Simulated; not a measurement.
# ReO6Sr2Zn, PBE: a self-consistent calculation at fixed positions

Program: an electronic-structure code (development build), plane waves with its own PAW datasets. The cell is a slab in vacuum. It was generated, and needn't be a real material.

## Input

Lengths are in Å, energies in eV and positions fractional. Keys for the starting density, mixing and convergence are left out.

```yaml
crystal:
  lattice:
    - [5.666521, 0.0, 0.0]
    - [-0.002274, -5.487752, 0.0]
    - [0.0, 0.0, 13.067986]
  atoms:
    - { symbol: Re, position: [0.878985, 0.895179, 0.232517] }
    - { symbol: O, position: [0.390376, 0.379318, 0.077954] }
    - { symbol: O, position: [0.888824, 0.86226, 0.085612] }
    - { symbol: O, position: [0.664936, 0.62096, 0.22965] }
    - { symbol: O, position: [0.158053, 0.686802, 0.224627] }
    - { symbol: O, position: [0.09305, 0.164128, 0.226371] }
    - { symbol: O, position: [0.586329, 0.085683, 0.227704] }
    - { symbol: Sr, position: [0.392412, 0.868953, 0.076692] }
    - { symbol: Sr, position: [0.876046, 0.37742, 0.081642] }
    - { symbol: Zn, position: [0.369465, 0.38726, 0.237502] }
kpoints:
  mp_grid: { grid: [3, 4, 1], shift: [0.5, 0.5, 0.0] }
magnetization:
  spin_polarized: false
scf:
  occupations: { method: fermi_dirac }
  lower_state_search: "off"
hamiltonian:
  pseudopotentials: { kind: paw }
  xc: pbe
basis:
  ecutwfc: 420
```

## Result

- Free energy: -24681.8059 eV per cell, -2468.1806 eV per atom (its zero depends on the PAW datasets)
- Energy extrapolated to zero smearing: -24681.7130 eV per cell
- Valence electrons: 83
- k-points at the start of the run: 6
- Spin: not polarised

Electrons near each atom are the smooth valence density's integral over a sphere (radii in Å: Re 1.40, O 0.95, Sr 1.40, Zn 1.40). The spheres may overlap, only waves up to 11 Å⁻¹ are summed, and the values aren't ionic charges.

| Atom | Electrons |
|---|---|
| Re 1 | 14.19 |
| O 2 | 5.53 |
| O 3 | 5.65 |
| O 4 | 5.65 |
| O 5 | 5.66 |
| O 6 | 5.69 |
| O 7 | 5.64 |
| Sr 8 | 8.01 |
| Sr 9 | 8.00 |
| Zn 10 | 11.51 |

Long-wave Fourier components of the smooth valence density, as its integral over the cell times exp(-iG·r), in electrons:

| h k l | d, Å | Re | Im |
|---|---|---|---|
| 0 0 1 | 13.068 | 32.8 | -64.5 |
| 0 0 2 | 6.534 | -30.5 | -34.7 |
| 1 0 0 | 5.667 | 0.92 | 1.04 |
| 0 1 0 | 5.488 | 2.05 | 2.44 |
| 1 0 1 | 5.199 | 0.73 | -1.12 |
| 1 0 -1 | 5.199 | -1.25 | 1.86 |
| 0 1 1 | 5.060 | 1.95 | -1.48 |
| 0 1 -1 | 5.060 | -2.18 | 3.25 |
| 0 0 3 | 4.356 | -13.3 | 15.0 |
| 1 0 2 | 4.281 | -0.98 | -1.28 |
| 1 0 -2 | 4.281 | -2.80 | 0.41 |
| 0 1 2 | 4.202 | -1.30 | -1.69 |
| 0 1 -2 | 4.202 | -3.94 | -0.52 |
| 1 -1 0 | 3.943 | 17.0 | 1.55 |

This state isn't known to be the ground state.
